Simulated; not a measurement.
# Br3PbCs, PBE: a self-consistent calculation at fixed positions

Program: an electronic-structure code (development build), plane waves with its own PAW datasets. The cell is a crystal's, with a point defect. It was generated, and needn't be a real material.

## Input

Lengths are in Å, energies in eV and positions fractional. Keys for the starting density, mixing and convergence are left out.

```yaml
crystal:
  lattice:
    - [5.998607, -0.077805, -0.013446]
    - [-0.077805, 5.950698, -0.005164]
    - [-0.013446, -0.005164, 5.819685]
  atoms:
    - { symbol: Br, position: [0.99943, 0.498759, 0.502118] }
    - { symbol: Br, position: [0.505156, 0.004518, 0.405271] }
    - { symbol: Pb, position: [0.519906, 0.474304, 0.965079] }
    - { symbol: Br, position: [0.507339, 0.518094, 0.483976] }
    - { symbol: Cs, position: [0.010355, 0.02158, 0.943245] }
kpoints:
  mp_grid: { grid: [3, 3, 3], shift: [0.5, 0.0, 0.0] }
magnetization:
  spin_polarized: false
scf:
  occupations: { method: gaussian, width: 0.1919 }
  lower_state_search: "off"
hamiltonian:
  pseudopotentials: { kind: paw }
  xc: pbe
basis:
  ecutwfc: 420
```

## Result

- Free energy: -25928.6782 eV per cell, -5185.7356 eV per atom (its zero depends on the PAW datasets)
- Energy extrapolated to zero smearing: -25928.6147 eV per cell
- Valence electrons: 44
- k-points at the start of the run: 14
- Spin: not polarised

Electrons near each atom are the smooth valence density's integral over a sphere (radii in Å: Br 1.40, Pb 1.40, Cs 1.40). The spheres may overlap, only waves up to 11 Å⁻¹ are summed, and the values aren't ionic charges.

| Atom | Electrons |
|---|---|
| Br 1 | 6.00 |
| Br 2 | 5.98 |
| Pb 3 | 11.82 |
| Br 4 | 6.00 |
| Cs 5 | 6.67 |

Long-wave Fourier components of the smooth valence density, as its integral over the cell times exp(-iG·r), in electrons:

| h k l | d, Å | Re | Im |
|---|---|---|---|
| 1 0 0 | 5.997 | -10.5 | 1.47 |
| 0 1 0 | 5.949 | -10.5 | -2.31 |
| 0 0 1 | 5.820 | 1.08 | 1.00 |
| 1 -1 0 | 4.280 | 9.67 | -2.10 |
| 1 0 -1 | 4.186 | -1.22 | -2.13 |
| 1 1 0 | 4.170 | 9.75 | -1.08 |
| 1 0 1 | 4.167 | -1.33 | 3.21 |
| 0 1 -1 | 4.164 | -0.23 | 0.13 |
| 0 1 1 | 4.156 | 0.86 | -5.09 |
| 1 -1 -1 | 3.451 | 14.1 | -7.08 |
| 1 -1 1 | 3.445 | 15.0 | 2.38 |
| 1 1 -1 | 3.397 | 14.3 | -4.69 |
| 1 1 1 | 3.382 | 14.8 | 4.65 |
| 2 0 0 | 2.998 | 18.7 | -2.65 |

This state isn't known to be the ground state.
